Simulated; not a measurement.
# Y2Cl6Ag2Ba2Br, r2SCAN: a self-consistent calculation at fixed positions

Program: an electronic-structure code (development build), plane waves with its own PAW datasets. The cell is a crystal's, with a point defect. It was generated, and needn't be a real material.

## Input

Lengths are in Å, energies in eV and positions fractional. Keys for the starting density, mixing and convergence are left out.

```yaml
crystal:
  lattice:
    - [4.546556, 0.106081, -0.02149]
    - [2.097727, -7.063504, -0.112188]
    - [0.053919, -0.153806, -11.231253]
  atoms:
    - { symbol: "Y", position: [0.01967, 0.98635, 0.974491] }
    - { symbol: "Y", position: [0.029761, 0.998218, 0.493234] }
    - { symbol: Cl, position: [0.636885, 0.698775, 0.966989] }
    - { symbol: Cl, position: [0.384784, 0.302232, 0.472291] }
    - { symbol: Cl, position: [0.337615, 0.270056, 0.043541] }
    - { symbol: Cl, position: [0.65743, 0.729596, 0.556095] }
    - { symbol: Ag, position: [0.503043, 0.937798, 0.768737] }
    - { symbol: Ag, position: [0.494909, 0.054285, 0.25916] }
    - { symbol: Cl, position: [0.076113, 0.811069, 0.249897] }
    - { symbol: Cl, position: [0.941639, 0.187726, 0.756632] }
    - { symbol: Ba, position: [0.241559, 0.493642, 0.758133] }
    - { symbol: Ba, position: [0.768409, 0.493673, 0.259588] }
    - { symbol: Br, position: [0.730647, 0.390842, 0.982209] }
kpoints:
  mp_grid: { grid: [4, 3, 2], shift: [0.0, 0.5, 0.0] }
magnetization:
  spin_polarized: false
scf:
  occupations: { method: fermi_dirac }
  lower_state_search: "off"
hamiltonian:
  pseudopotentials: { kind: paw }
  xc: r2scan
basis:
  ecutwfc: 500
```

## Result

- Free energy: -44163.2035 eV per cell, -3397.1695 eV per atom (its zero depends on the PAW datasets)
- Energy extrapolated to zero smearing: -44163.1270 eV per cell
- Valence electrons: 129
- k-points at the start of the run: 14
- Spin: not polarised

Electrons near each atom are the smooth valence density's integral over a sphere (radii in Å: Y 1.40, Cl 1.28, Ag 1.40, Ba 1.40, Br 1.40). The spheres may overlap, only waves up to 11 Å⁻¹ are summed, and the values aren't ionic charges.

| Atom | Electrons |
|---|---|
| Y 1 | 8.70 |
| Y 2 | 8.64 |
| Cl 3 | 6.41 |
| Cl 4 | 6.20 |
| Cl 5 | 6.37 |
| Cl 6 | 6.20 |
| Ag 7 | 18.05 |
| Ag 8 | 17.99 |
| Cl 9 | 6.24 |
| Cl 10 | 6.29 |
| Ba 11 | 7.31 |
| Ba 12 | 7.29 |
| Br 13 | 6.61 |

Long-wave Fourier components of the smooth valence density, as its integral over the cell times exp(-iG·r), in electrons:

| h k l | d, Å | Re | Im |
|---|---|---|---|
| 0 0 1 | 11.227 | 7.87 | 2.57 |
| 0 1 0 | 7.108 | 30.2 | -2.82 |
| 0 1 1 | 6.084 | -10.1 | -2.28 |
| 0 1 -1 | 5.931 | 3.43 | -2.28 |
| 0 0 2 | 5.614 | -16.6 | 10.2 |
| 0 1 2 | 4.468 | -14.3 | 2.74 |
| 1 0 0 | 4.389 | -19.8 | 2.00 |
| 0 1 -2 | 4.346 | -15.4 | -8.87 |
| 1 1 0 | 4.268 | -17.7 | -5.87 |
| 1 0 1 | 4.090 | 0.88 | 3.82 |
| 1 0 -1 | 4.085 | -2.12 | 2.82 |
| 1 1 1 | 4.014 | 11.8 | -4.45 |
| 1 1 -1 | 3.965 | -8.47 | -5.94 |
| 0 0 3 | 3.743 | 0.81 | 5.13 |

This state isn't known to be the ground state.
